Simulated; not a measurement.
# O6F4, r2SCAN: a self-consistent calculation at fixed positions

Program: an electronic-structure code (development build), plane waves with its own PAW datasets. The cell is a known structure type with other elements put in, at an estimated volume. It was generated, and needn't be a real material.

## Input

Lengths are in Å, energies in eV and positions fractional. Keys for the starting density, mixing and convergence are left out.

```yaml
crystal:
  lattice:
    - [0.0, 0.0, 3.520051]
    - [0.0, -4.824249, 1.760025]
    - [5.88219, 0.0, -1.760025]
  atoms:
    - { symbol: O, position: [0.8107, 0.0, 0.0] }
    - { symbol: O, position: [0.5607, 0.5, 0.5] }
    - { symbol: O, position: [0.9391, 0.5332, 0.165] }
    - { symbol: O, position: [0.3073, 0.4668, 0.835] }
    - { symbol: O, position: [0.5241, 0.0332, 0.335] }
    - { symbol: O, position: [0.2223, 0.9668, 0.665] }
    - { symbol: F, position: [0.5871, 0.7342, 0.9084] }
    - { symbol: F, position: [0.4129, 0.2658, 0.0916] }
    - { symbol: F, position: [0.4287, 0.2342, 0.5916] }
    - { symbol: F, position: [0.0713, 0.7658, 0.4084] }
kpoints:
  mp_grid: { grid: [6, 4, 3], shift: [0.0, 0.0, 0.0] }
magnetization:
  spin_polarized: false
scf:
  occupations: { method: methfessel_paxton, width: 0.1148 }
  lower_state_search: "off"
hamiltonian:
  pseudopotentials: { kind: paw }
  xc: r2scan
basis:
  ecutwfc: 500
```

## Result

- Free energy: -6603.0704 eV per cell, -660.3070 eV per atom (its zero depends on the PAW datasets)
- Energy extrapolated to zero smearing: -6603.0721 eV per cell
- Valence electrons: 64
- k-points at the start of the run: 38
- Spin: not polarised

Electrons near each atom are the smooth valence density's integral over a sphere (radii in Å: O 0.95, F 0.96). The spheres may overlap, only waves up to 11 Å⁻¹ are summed, and the values aren't ionic charges.

| Atom | Electrons |
|---|---|
| O 1 | 5.18 |
| O 2 | 5.18 |
| O 3 | 5.17 |
| O 4 | 5.17 |
| O 5 | 5.17 |
| O 6 | 5.17 |
| F 7 | 6.43 |
| F 8 | 6.43 |
| F 9 | 6.43 |
| F 10 | 6.43 |

Long-wave Fourier components of the smooth valence density, as its integral over the cell times exp(-iG·r), in electrons:

| h k l | d, Å | Re | Im |
|---|---|---|---|
| 0 1 1 | 3.730 | -1.90 | 0.00 |
| 0 1 -1 | 3.730 | -1.90 | 0.00 |
| 1 0 -1 | 3.183 | -4.95 | 12.6 |
| 1 0 0 | 3.183 | -12.6 | -4.95 |
| 1 1 0 | 3.183 | -4.95 | 12.6 |
| 1 1 -1 | 3.183 | -12.6 | -4.95 |
| 0 0 2 | 2.941 | 8.40 | 0.00 |
| 1 0 -2 | 2.528 | -0.95 | 5.65 |
| 1 0 1 | 2.528 | 5.65 | 0.95 |
| 1 1 1 | 2.528 | -0.95 | 5.65 |
| 1 1 -2 | 2.528 | 5.65 | 0.95 |
| 0 1 2 | 2.511 | -14.2 | 0.00 |
| 0 1 -2 | 2.511 | 14.2 | 0.00 |
| 0 2 0 | 2.412 | 2.30 | 0.00 |

This state isn't known to be the ground state.
